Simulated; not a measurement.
# Co2N4C2, LDA: a self-consistent calculation at fixed positions

Program: an electronic-structure code (development build), plane waves with its own PAW datasets. The cell is strained, with displaced atoms. It was generated, and needn't be a real material.

## Input

Lengths are in Å, energies in eV and positions fractional. Keys for the starting density, mixing and convergence are left out.

```yaml
crystal:
  lattice:
    - [1.592028, 2.828206, 0.12192]
    - [-1.620187, 2.844464, 0.079972]
    - [0.122598, 0.340668, 9.223998]
  atoms:
    - { symbol: Co, position: [0.991696, 0.009151, 0.497203], spin: 3, spin_axis: [0.01328, 0.0369, 0.99923] }
    - { symbol: Co, position: [0.99418, 0.009168, 0.997203], spin: -3, spin_axis: [0.01328, 0.0369, 0.99923] }
    - { symbol: "N", position: [0.668781, 0.662023, 0.380849] }
    - { symbol: "N", position: [0.328488, 0.334095, 0.874709] }
    - { symbol: "N", position: [0.650993, 0.683071, 0.120407] }
    - { symbol: "N", position: [0.33952, 0.342585, 0.619089] }
    - { symbol: C, position: [0.675668, 0.669655, 0.253458] }
    - { symbol: C, position: [0.331872, 0.339368, 0.747162] }
kpoints:
  mp_grid: { grid: [6, 6, 2], shift: [0.0, 0.5, 0.5] }
magnetization:
  noncollinear: true
  spin_orbit: false
scf:
  occupations: { method: fermi_dirac }
hamiltonian:
  pseudopotentials: { kind: paw }
  xc: lda
basis:
  ecutwfc: 420
```

## Result

- Free energy: -12103.4545 eV per cell, -1512.9318 eV per atom (its zero depends on the PAW datasets)
- Energy extrapolated to zero smearing: -12103.3218 eV per cell
- Valence electrons: 62
- k-points at the start of the run: 36
- Spin: spinor wavefunctions
- Total spin moment of the cell: about (0.0, 0.0, -0.1) μB

Electrons near each atom are the smooth valence density's integral over a sphere (radii in Å: Co 1.39, N 1.02, C 1.06). The spheres may overlap, only waves up to 11 Å⁻¹ are summed, and the values aren't ionic charges. The spin moments are the program's own, under a smooth weight round each atom that overlaps its neighbours', so an atom can show some of a neighbour's spin and they needn't add up to the total.

| Atom | Electrons | Spin moment (x, y, z), μB |
|---|---|---|
| Co 1 | 16.50 | 0.03, 0.08, 2.08 |
| Co 2 | 16.40 | -0.03, -0.08, -2.15 |
| N 3 | 5.45 | 0.00, 0.01, 0.16 |
| N 4 | 5.44 | 0.00, -0.01, -0.15 |
| N 5 | 5.30 | 0.00, -0.01, -0.15 |
| N 6 | 5.43 | 0.00, 0.01, 0.16 |
| C 7 | 5.40 | 0.00, 0.00, 0.00 |
| C 8 | 5.59 | 0.00, 0.00, 0.00 |

Long-wave Fourier components of the smooth valence density, as the integral over the cell of the density times exp(-iG·r), in electrons:

| h k l | d, Å | Re | Im |
|---|---|---|---|
| 0 0 1 | 9.204 | -0.30 | 0.11 |
| 0 0 2 | 4.602 | 24.2 | 1.04 |
| 0 0 3 | 3.068 | -0.12 | -0.21 |
| 1 1 0 | 2.830 | 15.9 | -0.10 |
| 0 1 0 | 2.807 | 15.7 | -1.15 |
| 1 0 0 | 2.780 | 15.5 | 0.95 |
| 1 1 1 | 2.762 | -11.2 | -0.11 |
| 1 0 1 | 2.705 | 10.7 | -0.35 |
| 0 1 1 | 2.694 | 11.1 | -0.28 |
| 0 1 -1 | 2.676 | -10.1 | 0.51 |
| 1 1 -1 | 2.652 | 10.3 | -0.56 |
| 1 0 -1 | 2.618 | -10.3 | -0.37 |
| 1 1 2 | 2.493 | 24.4 | -0.03 |
| 1 0 2 | 2.444 | 23.3 | 2.30 |

This state isn't known to be the ground state.
